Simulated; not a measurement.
# Ag3Si2Al2, HSE06: a self-consistent calculation at fixed positions

Program: an electronic-structure code (development build), plane waves with its own PAW datasets. The cell is a known structure type with other elements put in, at an estimated volume. It was generated, and needn't be a real material.

## Input

Lengths are in Å, energies in eV and positions fractional. Keys for the starting density, mixing and convergence are left out.

```yaml
crystal:
  lattice:
    - [0.0, 0.0, 4.41712]
    - [3.654708, 0.0, 0.0]
    - [1.827354, 8.506499, -2.20856]
  atoms:
    - { symbol: Ag, position: [0.0, 0.5, 0.0] }
    - { symbol: Si, position: [0.3665, 0.6335, 0.733] }
    - { symbol: Si, position: [0.6335, 0.3665, 0.267] }
    - { symbol: Al, position: [0.4357, 0.0643, 0.8714] }
    - { symbol: Al, position: [0.5643, 0.9357, 0.1286] }
    - { symbol: Ag, position: [0.185, 0.815, 0.37] }
    - { symbol: Ag, position: [0.815, 0.185, 0.63] }
kpoints:
  mp_grid: { grid: [3, 3, 1], shift: [0, 0, 0] }
magnetization:
  spin_polarized: false
scf:
  occupations: { method: fermi_dirac }
hamiltonian:
  pseudopotentials: { kind: paw }
  xc: hse06
basis:
  ecutwfc: 420
```

## Result

The hybrid ran on the mesh above. Its free energy and density were then corrected to a 4×5×2 mesh, by adding the change that a PBE run showed between the two meshes.

- Free energy: -25124.5206 eV per cell, -3589.2172 eV per atom (its zero depends on the PAW datasets)
- Valence electrons: 71
- k-points at the start of the run: 5
- Spin: not polarised

Electrons near each atom are the smooth valence density's integral over a sphere (radii in Å: Ag 1.40, Si 1.40, Al 1.40). The spheres may overlap, only waves up to 11 Å⁻¹ are summed, and the values aren't ionic charges.

| Atom | Electrons |
|---|---|
| Ag 1 | 17.94 |
| Si 2 | 3.44 |
| Si 3 | 3.44 |
| Al 4 | 2.72 |
| Al 5 | 2.72 |
| Ag 6 | 17.88 |
| Ag 7 | 17.88 |

Long-wave Fourier components of the smooth valence density, as its integral over the cell times exp(-iG·r), in electrons:

| h k l | d, Å | Re | Im |
|---|---|---|---|
| 0 0 1 | 8.507 | -3.96 | 0.00 |
| 1 0 0 | 4.275 | 22.0 | 0.00 |
| 1 0 -1 | 4.275 | 22.0 | 0.00 |
| 0 0 2 | 4.253 | 9.07 | 0.00 |
| 0 1 0 | 3.573 | -3.38 | 0.00 |
| 0 1 1 | 3.573 | -3.38 | 0.00 |
| 1 0 1 | 3.485 | -10.4 | 0.00 |
| 1 0 -2 | 3.485 | -10.4 | 0.00 |
| 0 1 2 | 3.072 | -35.0 | 0.00 |
| 0 1 -1 | 3.072 | -34.9 | 0.00 |
| 0 0 3 | 2.836 | 30.6 | 0.00 |
| 1 1 0 | 2.816 | 12.9 | 0.00 |
| 1 -1 -1 | 2.816 | 12.9 | 0.00 |
| 1 0 2 | 2.696 | 33.5 | 0.00 |

This state isn't known to be the ground state.
